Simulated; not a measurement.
# Be4C2, r2SCAN: a self-consistent calculation at fixed positions

Program: an electronic-structure code (development build), plane waves with its own PAW datasets. The cell is strained, with displaced atoms. It was generated, and needn't be a real material.

## Input

Lengths are in Å, energies in eV and positions fractional. Keys for the starting density, mixing and convergence are left out.

```yaml
crystal:
  lattice:
    - [-2.16697, -0.006557, 2.252559]
    - [2.162567, -0.023635, 2.248155]
    - [-0.017079, 4.350757, -0.030192]
  atoms:
    - { symbol: Be, position: [0.997552, 0.51685, 0.230086] }
    - { symbol: Be, position: [0.435443, 0.030186, 0.745166] }
    - { symbol: Be, position: [0.010743, 0.492686, 0.767525] }
    - { symbol: Be, position: [0.474948, 0.040567, 0.272164] }
    - { symbol: C, position: [0.053539, 0.964275, 0.984221] }
    - { symbol: C, position: [0.526069, 0.501249, 0.517191] }
kpoints:
  mp_grid: { grid: [6, 6, 4], shift: [0.0, 0.0, 0.0] }
magnetization:
  spin_polarized: false
scf:
  occupations: { method: fermi_dirac }
  lower_state_search: "off"
hamiltonian:
  pseudopotentials: { kind: paw }
  xc: r2scan
basis:
  ecutwfc: 500
```

## Result

- Free energy: -877.1021 eV per cell, -146.1837 eV per atom (its zero depends on the PAW datasets)
- Energy extrapolated to zero smearing: -877.1020 eV per cell
- Valence electrons: 16
- k-points at the start of the run: 76
- Spin: not polarised

Electrons near each atom are the smooth valence density's integral over a sphere (radii in Å: Be 1.31, C 1.06). The spheres may overlap, only waves up to 11 Å⁻¹ are summed, and the values aren't ionic charges.

| Atom | Electrons |
|---|---|
| Be 1 | 2.84 |
| Be 2 | 3.37 |
| Be 3 | 3.22 |
| Be 4 | 2.91 |
| C 5 | 4.23 |
| C 6 | 4.12 |

Long-wave Fourier components of the smooth valence density, as the integral over the cell of the density times exp(-iG·r), in electrons:

| h k l | d, Å | Re | Im |
|---|---|---|---|
| 0 0 1 | 4.350 | 0.09 | 0.73 |
| 1 0 0 | 3.123 | -0.04 | -0.90 |
| 0 1 0 | 3.117 | -0.07 | 0.35 |
| 0 1 -1 | 2.552 | 3.95 | 0.52 |
| 1 0 -1 | 2.542 | 3.96 | -1.08 |
| 1 0 1 | 2.533 | 4.27 | -1.03 |
| 0 1 1 | 2.516 | 3.82 | 0.49 |
| 1 1 0 | 2.250 | 2.45 | -0.51 |
| 0 0 2 | 2.175 | 2.34 | 0.03 |
| 1 -1 0 | 2.165 | 2.15 | -1.36 |
| 1 1 -1 | 2.010 | -0.08 | -0.21 |
| 1 1 1 | 1.988 | 0.11 | 0.27 |
| 1 -1 1 | 1.944 | -0.07 | -0.24 |
| 1 -1 -1 | 1.932 | -0.26 | -0.70 |

This state isn't known to be the ground state.
